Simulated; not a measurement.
# Zn2AgAu, PBEsol: a self-consistent calculation at fixed positions

Program: an electronic-structure code (development build), plane waves with its own PAW datasets. The cell matches entry 2310025 of the Crystallography Open Database, at 1.007 times its volume per atom.

## Input

Lengths are in Å, energies in eV and positions fractional. Keys for the starting density, mixing and convergence are left out.

```yaml
crystal:
  lattice:
    - [0.0, 3.15545, 3.15545]
    - [3.15545, 0.0, 3.15545]
    - [3.15545, 3.15545, 0.0]
  atoms:
    - { symbol: Zn, position: [0.25, 0.25, 0.25] }
    - { symbol: Zn, position: [0.75, 0.75, 0.75] }
    - { symbol: Ag, position: [0.0, 0.0, 0.0] }
    - { symbol: Au, position: [0.5, 0.5, 0.5] }
kpoints:
  mp_grid: { grid: [5, 5, 5], shift: [0.0, 0.0, 0.0] }
magnetization:
  spin_polarized: false
scf:
  occupations: { method: fermi_dirac, width: 0.013 }
  lower_state_search: "off"
hamiltonian:
  pseudopotentials: { kind: paw }
  xc: pbesol
basis:
  ecutwfc: 420
```

## Result

- Free energy: -27091.8118 eV per cell, -6772.9530 eV per atom (its zero depends on the PAW datasets)
- Energy extrapolated to zero smearing: -27091.8101 eV per cell
- Valence electrons: 62
- k-points at the start of the run: 10
- Spin: not polarised

Electrons near each atom are the smooth valence density's integral over a sphere (radii in Å: Zn 1.40, Ag 1.40, Au 1.40). The spheres may overlap, only waves up to 11 Å⁻¹ are summed, and the values aren't ionic charges.

| Atom | Electrons |
|---|---|
| Zn 1 | 11.38 |
| Zn 2 | 11.38 |
| Ag 3 | 18.16 |
| Au 4 | 17.91 |

Long-wave Fourier components of the smooth valence density, as its integral over the cell times exp(-iG·r), in electrons:

| h k l | d, Å | Re | Im |
|---|---|---|---|
| 1 1 1 | 3.644 | 0.69 | 0.00 |
| 0 0 1 | 3.644 | 0.69 | 0.00 |
| 0 1 0 | 3.644 | 0.69 | 0.00 |
| 1 0 0 | 3.644 | 0.69 | 0.00 |
| 0 1 1 | 3.155 | 7.98 | 0.00 |
| 1 0 1 | 3.155 | 7.98 | 0.00 |
| 1 1 0 | 3.155 | 7.98 | 0.00 |
| 1 1 2 | 2.231 | 31.7 | 0.00 |
| 1 2 1 | 2.231 | 31.7 | 0.00 |
| 1 -1 0 | 2.231 | 31.7 | 0.00 |
| 2 1 1 | 2.231 | 31.7 | 0.00 |
| 0 1 -1 | 2.231 | 31.7 | 0.00 |
| 1 0 -1 | 2.231 | 31.7 | 0.00 |
| 0 2 1 | 1.903 | 1.35 | 0.00 |

This state isn't known to be the ground state.
